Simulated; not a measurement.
# Tl2Mn4O8, r2SCAN: a self-consistent calculation at fixed positions

Program: an electronic-structure code (development build), plane waves with its own PAW datasets. The cell is a known structure type with other elements put in, at an estimated volume. It was generated, and needn't be a real material.

## Input

Lengths are in Å, energies in eV and positions fractional. Keys for the starting density, mixing and convergence are left out.

```yaml
crystal:
  lattice:
    - [0.0, 4.587475, 4.587475]
    - [4.587475, 0.0, 4.587475]
    - [4.587475, 4.587475, 0.0]
  atoms:
    - { symbol: Tl, position: [0.125, 0.125, 0.125] }
    - { symbol: Tl, position: [0.875, 0.875, 0.875] }
    - { symbol: Mn, position: [0.5, 0.5, 0.5] }
    - { symbol: Mn, position: [0.0, 0.5, 0.5] }
    - { symbol: Mn, position: [0.5, 0.5, 0.0] }
    - { symbol: Mn, position: [0.5, 0.0, 0.5] }
    - { symbol: O, position: [0.2611, 0.2611, 0.2611] }
    - { symbol: O, position: [0.2833, 0.7389, 0.7389] }
    - { symbol: O, position: [0.2611, 0.2611, 0.7167] }
    - { symbol: O, position: [0.7389, 0.2833, 0.7389] }
    - { symbol: O, position: [0.7167, 0.2611, 0.2611] }
    - { symbol: O, position: [0.7389, 0.7389, 0.7389] }
    - { symbol: O, position: [0.2611, 0.7167, 0.2611] }
    - { symbol: O, position: [0.7389, 0.7389, 0.2833] }
kpoints:
  mp_grid: { grid: [4, 4, 4], shift: [0.0, 0.0, 0.0] }
magnetization:
  spin_polarized: false
scf:
  occupations: { method: fermi_dirac }
  lower_state_search: "off"
hamiltonian:
  pseudopotentials: { kind: paw }
  xc: r2scan
basis:
  ecutwfc: 500
```

## Result

- Free energy: -43069.8800 eV per cell, -3076.4200 eV per atom (its zero depends on the PAW datasets)
- Energy extrapolated to zero smearing: -43069.4136 eV per cell
- Valence electrons: 134
- k-points at the start of the run: 8
- Spin: not polarised

Electrons near each atom are the smooth valence density's integral over a sphere (radii in Å: Tl 1.40, Mn 1.40, O 0.95). The spheres may overlap, only waves up to 11 Å⁻¹ are summed, and the values aren't ionic charges.

| Atom | Electrons |
|---|---|
| Tl 1 | 11.34 |
| Tl 2 | 11.34 |
| Mn 3 | 14.11 |
| Mn 4 | 14.11 |
| Mn 5 | 14.11 |
| Mn 6 | 14.11 |
| O 7 | 5.59 |
| O 8 | 5.59 |
| O 9 | 5.59 |
| O 10 | 5.59 |
| O 11 | 5.59 |
| O 12 | 5.59 |
| O 13 | 5.59 |
| O 14 | 5.59 |

Long-wave Fourier components of the smooth valence density, as its integral over the cell times exp(-iG·r), in electrons:

| h k l | d, Å | Re | Im |
|---|---|---|---|
| 0 0 1 | 5.297 | -16.1 | 0.00 |
| 0 1 0 | 5.297 | -16.1 | 0.00 |
| 1 0 0 | 5.297 | -16.1 | 0.00 |
| 1 1 1 | 5.297 | 16.1 | 0.00 |
| 0 1 -1 | 3.244 | 15.5 | 0.00 |
| 1 0 -1 | 3.244 | 15.5 | 0.00 |
| 1 1 2 | 3.244 | -15.5 | 0.00 |
| 1 2 1 | 3.244 | -15.5 | 0.00 |
| 1 -1 0 | 3.244 | 15.5 | 0.00 |
| 2 1 1 | 3.244 | -15.5 | 0.00 |
| 0 1 2 | 2.766 | -27.3 | 0.00 |
| 0 2 1 | 2.766 | -27.3 | 0.00 |
| 1 0 2 | 2.766 | -27.3 | 0.00 |
| 1 2 2 | 2.766 | -27.3 | 0.00 |

This state isn't known to be the ground state.
